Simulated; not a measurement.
# F6AgSnTi, PBE: a self-consistent calculation at fixed positions

Program: an electronic-structure code (development build), plane waves with its own PAW datasets. The cell is a crystal's, with a point defect. It was generated, and needn't be a real material.

## Input

Lengths are in Å, energies in eV and positions fractional. Keys for the starting density, mixing and convergence are left out.

```yaml
crystal:
  lattice:
    - [5.534457, 0.059363, 0.04595]
    - [-2.637126, 4.906496, -0.028932]
    - [0.085273, -2.949547, 5.264879]
  atoms:
    - { symbol: F, position: [0.246338, 0.835459, 0.72981] }
    - { symbol: F, position: [0.741777, 0.144496, 0.258928] }
    - { symbol: F, position: [0.577747, 0.455075, 0.717546] }
    - { symbol: F, position: [0.4189, 0.572448, 0.285219] }
    - { symbol: F, position: [0.871166, 0.104336, 0.716455] }
    - { symbol: F, position: [0.144423, 0.882091, 0.268853] }
    - { symbol: Ag, position: [0.00164, 0.00077, 0.011106] }
    - { symbol: Sn, position: [0.478148, 0.989779, 0.495217] }
    - { symbol: Ti, position: [0.792987, 0.561948, 0.351698] }
kpoints:
  mp_grid: { grid: [4, 4, 4], shift: [0.0, 0.5, 0.5] }
magnetization:
  spin_polarized: false
scf:
  occupations: { method: fermi_dirac }
  lower_state_search: "off"
hamiltonian:
  pseudopotentials: { kind: paw }
  xc: pbe
basis:
  ecutwfc: 420
```

## Result

- Free energy: -20963.7830 eV per cell, -2329.3092 eV per atom (its zero depends on the PAW datasets)
- Energy extrapolated to zero smearing: -20963.6148 eV per cell
- Valence electrons: 87
- k-points at the start of the run: 32
- Spin: not polarised

Electrons near each atom are the smooth valence density's integral over a sphere (radii in Å: F 0.96, Ag 1.40, Sn 1.40, Ti 1.40). The spheres may overlap, only waves up to 11 Å⁻¹ are summed, and the values aren't ionic charges.

| Atom | Electrons |
|---|---|
| F 1 | 6.68 |
| F 2 | 6.73 |
| F 3 | 6.66 |
| F 4 | 6.74 |
| F 5 | 6.65 |
| F 6 | 6.75 |
| Ag 7 | 17.94 |
| Sn 8 | 12.58 |
| Ti 9 | 10.62 |

Long-wave Fourier components of the smooth valence density, as its integral over the cell times exp(-iG·r), in electrons:

| h k l | d, Å | Re | Im |
|---|---|---|---|
| 0 0 1 | 5.260 | -6.62 | -9.03 |
| 1 0 0 | 4.763 | 4.71 | 6.77 |
| 0 1 -1 | 4.619 | 5.59 | -7.72 |
| 1 -1 0 | 4.545 | 4.11 | -8.79 |
| 0 1 0 | 4.301 | 22.2 | 5.77 |
| 1 -1 1 | 4.076 | 20.2 | 5.49 |
| 1 0 -1 | 4.040 | 20.2 | -1.81 |
| 1 0 1 | 3.175 | 24.5 | -4.79 |
| 1 -1 -1 | 3.030 | 22.1 | 4.05 |
| 0 1 -2 | 2.989 | 22.8 | 6.96 |
| 1 1 -1 | 2.866 | 16.4 | 1.65 |
| 1 -2 1 | 2.781 | 7.65 | -2.20 |
| 2 -1 0 | 2.763 | 10.6 | 1.12 |
| 0 1 1 | 2.736 | 12.1 | 0.98 |

This state isn't known to be the ground state.
